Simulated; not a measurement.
# Si2Ir2Nd, PBE: a self-consistent calculation at fixed positions

Program: an electronic-structure code (development build), plane waves with its own PAW datasets. The cell is strained, with displaced atoms. It was generated, and needn't be a real material.

## Input

Lengths are in Å, energies in eV and positions fractional. Keys for the starting density, mixing and convergence are left out.

```yaml
crystal:
  lattice:
    - [0.050668, 4.141368, -0.007353]
    - [4.038433, 0.050668, 0.007513]
    - [2.03525, 2.105122, -5.037025]
  atoms:
    - { symbol: Si, position: [0.412887, 0.449826, 0.242202] }
    - { symbol: Si, position: [0.613322, 0.621169, 0.702595] }
    - { symbol: Ir, position: [0.704581, 0.269211, 0.473981] }
    - { symbol: Ir, position: [0.253249, 0.778429, 0.448555] }
    - { symbol: Nd, position: [0.034772, 0.050563, 0.957999] }
kpoints:
  mp_grid: { grid: [5, 5, 4], shift: [0.0, 0.0, 0.5] }
magnetization:
  spin_polarized: false
scf:
  occupations: { method: fermi_dirac }
  lower_state_search: "off"
hamiltonian:
  pseudopotentials: { kind: paw }
  xc: pbe
basis:
  ecutwfc: 420
```

## Result

- Free energy: -32474.4704 eV per cell, -6494.8941 eV per atom (its zero depends on the PAW datasets)
- Energy extrapolated to zero smearing: -32474.1768 eV per cell
- Valence electrons: 56
- k-points at the start of the run: 50
- Spin: not polarised

Electrons near each atom are the smooth valence density's integral over a sphere (radii in Å: Si 1.40, Ir 1.40, Nd 1.40). The spheres may overlap, only waves up to 11 Å⁻¹ are summed, and the values aren't ionic charges.

| Atom | Electrons |
|---|---|
| Si 1 | 4.91 |
| Si 2 | 4.13 |
| Ir 3 | 16.53 |
| Ir 4 | 16.47 |
| Nd 5 | 11.59 |

Long-wave Fourier components of the smooth valence density, as the integral over the cell of the density times exp(-iG·r), in electrons:

| h k l | d, Å | Re | Im |
|---|---|---|---|
| 0 0 1 | 5.037 | -17.5 | -4.10 |
| 1 0 1 | 3.834 | 8.41 | 0.87 |
| 1 0 0 | 3.825 | 1.58 | -2.12 |
| 0 1 0 | 3.753 | 5.57 | -2.04 |
| 0 1 1 | 3.743 | 8.18 | -0.27 |
| 1 1 1 | 2.927 | -11.1 | -6.39 |
| 1 -1 0 | 2.856 | -10.2 | -4.42 |
| 1 0 2 | 2.613 | 6.44 | 2.00 |
| 1 0 -1 | 2.603 | 9.55 | -3.16 |
| 0 1 -1 | 2.587 | 3.48 | -2.51 |
| 0 1 2 | 2.577 | 4.22 | 0.45 |
| 1 1 0 | 2.531 | 21.0 | -2.93 |
| 1 1 2 | 2.531 | 18.9 | 7.44 |
| 0 0 2 | 2.518 | 17.3 | 9.65 |

This state isn't known to be the ground state. Spin polarisation was switched off, and a magnetic state may lie much lower.
